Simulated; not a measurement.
# AgNMn3, PBE: a self-consistent calculation at fixed positions

Program: an electronic-structure code (development build), plane waves with its own PAW datasets. The cell is strained, with displaced atoms. It was generated, and needn't be a real material.

## Input

Lengths are in Å, energies in eV and positions fractional. Keys for the starting density, mixing and convergence are left out.

```yaml
crystal:
  lattice:
    - [4.075456, -0.001827, 0.00062]
    - [-0.001827, 4.07054, 0.001646]
    - [0.00062, 0.001646, 4.069458]
  atoms:
    - { symbol: Ag, position: [0.016651, 0.972533, 0.02039] }
    - { symbol: "N", position: [0.497852, 0.521071, 0.483766] }
    - { symbol: Mn, position: [0.991132, 0.507996, 0.491359] }
    - { symbol: Mn, position: [0.469031, 0.03595, 0.473738] }
    - { symbol: Mn, position: [0.482462, 0.525239, 0.028182] }
kpoints:
  mp_grid: { grid: [5, 5, 5], shift: [0.5, 0.5, 0.5] }
magnetization:
  spin_polarized: false
scf:
  occupations: { method: fermi_dirac, width: 0.143 }
  lower_state_search: "off"
hamiltonian:
  pseudopotentials: { kind: paw }
  xc: pbe
basis:
  ecutwfc: 420
```

## Result

- Free energy: -19669.1623 eV per cell, -3933.8325 eV per atom (its zero depends on the PAW datasets)
- Energy extrapolated to zero smearing: -19668.8378 eV per cell
- Valence electrons: 69
- k-points at the start of the run: 63
- Spin: not polarised

Electrons near each atom are the smooth valence density's integral over a sphere (radii in Å: Ag 1.40, N 1.02, Mn 1.40). The spheres may overlap, only waves up to 11 Å⁻¹ are summed, and the values aren't ionic charges.

| Atom | Electrons |
|---|---|
| Ag 1 | 18.16 |
| N 2 | 4.99 |
| Mn 3 | 14.55 |
| Mn 4 | 14.58 |
| Mn 5 | 14.71 |

Long-wave Fourier components of the smooth valence density, as its integral over the cell times exp(-iG·r), in electrons:

| h k l | d, Å | Re | Im |
|---|---|---|---|
| 1 0 0 | 4.075 | -0.79 | -4.64 |
| 0 1 0 | 4.071 | -1.32 | 2.90 |
| 0 0 1 | 4.069 | -1.10 | -7.15 |
| 1 -1 0 | 2.881 | 5.37 | -5.42 |
| 1 0 1 | 2.880 | 4.37 | 0.72 |
| 1 0 -1 | 2.879 | 5.70 | -2.63 |
| 0 1 1 | 2.879 | 5.88 | 4.50 |
| 1 1 0 | 2.879 | 5.23 | 0.23 |
| 0 1 -1 | 2.877 | 5.37 | 5.47 |
| 1 -1 -1 | 2.352 | 32.3 | 4.79 |
| 1 -1 1 | 2.351 | 31.2 | 2.33 |
| 1 1 1 | 2.351 | 33.2 | -0.84 |
| 1 1 -1 | 2.349 | 33.1 | 1.56 |
| 2 0 0 | 2.038 | 32.5 | 3.67 |

This state isn't known to be the ground state.
